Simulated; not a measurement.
# Cl8SbI3, PBE: a self-consistent calculation at fixed positions

Program: an electronic-structure code (development build), plane waves with its own PAW datasets. The cell is strained, with displaced atoms. It was generated, and needn't be a real material.

## Input

Lengths are in Å, energies in eV and positions fractional. Keys for the starting density, mixing and convergence are left out.

```yaml
crystal:
  lattice:
    - [7.088455, -0.025542, 0.010689]
    - [1.015999, 7.013358, 0.004172]
    - [0.983604, 0.079225, 7.678926]
  atoms:
    - { symbol: Cl, position: [0.507081, 0.248874, 0.916551] }
    - { symbol: Cl, position: [0.489003, 0.769392, 0.08185] }
    - { symbol: Cl, position: [0.831247, 0.256351, 0.501098] }
    - { symbol: Cl, position: [0.182774, 0.782588, 0.517504] }
    - { symbol: Cl, position: [0.720114, 0.720337, 0.416987] }
    - { symbol: Cl, position: [0.27996, 0.285317, 0.541263] }
    - { symbol: Sb, position: [0.026801, 0.496767, 0.493938] }
    - { symbol: I, position: [0.019996, 0.008004, 0.00325] }
    - { symbol: I, position: [0.653048, 0.237422, 0.176333] }
    - { symbol: I, position: [0.369007, 0.757619, 0.856033] }
    - { symbol: Cl, position: [0.125576, 0.463427, 0.215175] }
    - { symbol: Cl, position: [0.874839, 0.522624, 0.764235] }
kpoints:
  mp_grid: { grid: [3, 3, 3], shift: [0.5, 0.0, 0.5] }
magnetization:
  spin_polarized: false
scf:
  occupations: { method: fermi_dirac }
  lower_state_search: "off"
hamiltonian:
  pseudopotentials: { kind: paw }
  xc: pbe
basis:
  ecutwfc: 420
```

## Result

- Free energy: -37661.6628 eV per cell, -3138.4719 eV per atom (its zero depends on the PAW datasets)
- Energy extrapolated to zero smearing: -37661.6621 eV per cell
- Valence electrons: 122
- k-points at the start of the run: 14
- Spin: not polarised

Electrons near each atom are the smooth valence density's integral over a sphere (radii in Å: Cl 1.28, Sb 1.40, I 1.40). The spheres may overlap, only waves up to 11 Å⁻¹ are summed, and the values aren't ionic charges.

| Atom | Electrons |
|---|---|
| Cl 1 | 6.16 |
| Cl 2 | 6.45 |
| Cl 3 | 6.24 |
| Cl 4 | 6.18 |
| Cl 5 | 6.15 |
| Cl 6 | 6.30 |
| Sb 7 | 13.52 |
| I 8 | 14.96 |
| I 9 | 14.93 |
| I 10 | 15.27 |
| Cl 11 | 6.33 |
| Cl 12 | 6.30 |

Long-wave Fourier components of the smooth valence density, as its integral over the cell times exp(-iG·r), in electrons:

| h k l | d, Å | Re | Im |
|---|---|---|---|
| 0 0 1 | 7.677 | 7.03 | -3.13 |
| 0 1 0 | 7.016 | -8.83 | -1.57 |
| 1 0 0 | 6.963 | 8.89 | -3.07 |
| 1 0 1 | 5.514 | -4.31 | -1.43 |
| 1 1 0 | 5.321 | 12.9 | -3.68 |
| 0 1 1 | 5.208 | 10.8 | 1.76 |
| 0 1 -1 | 5.151 | 42.8 | 2.62 |
| 1 0 -1 | 4.862 | -32.2 | -0.44 |
| 1 -1 0 | 4.635 | -24.6 | 2.58 |
| 1 1 1 | 4.605 | 46.2 | -3.89 |
| 1 1 -1 | 4.174 | 17.6 | -4.67 |
| 1 -1 1 | 4.109 | 10.6 | 0.53 |
| 1 -1 -1 | 3.840 | 8.76 | -0.43 |
| 0 0 2 | 3.839 | 23.5 | 1.98 |

This state isn't known to be the ground state.
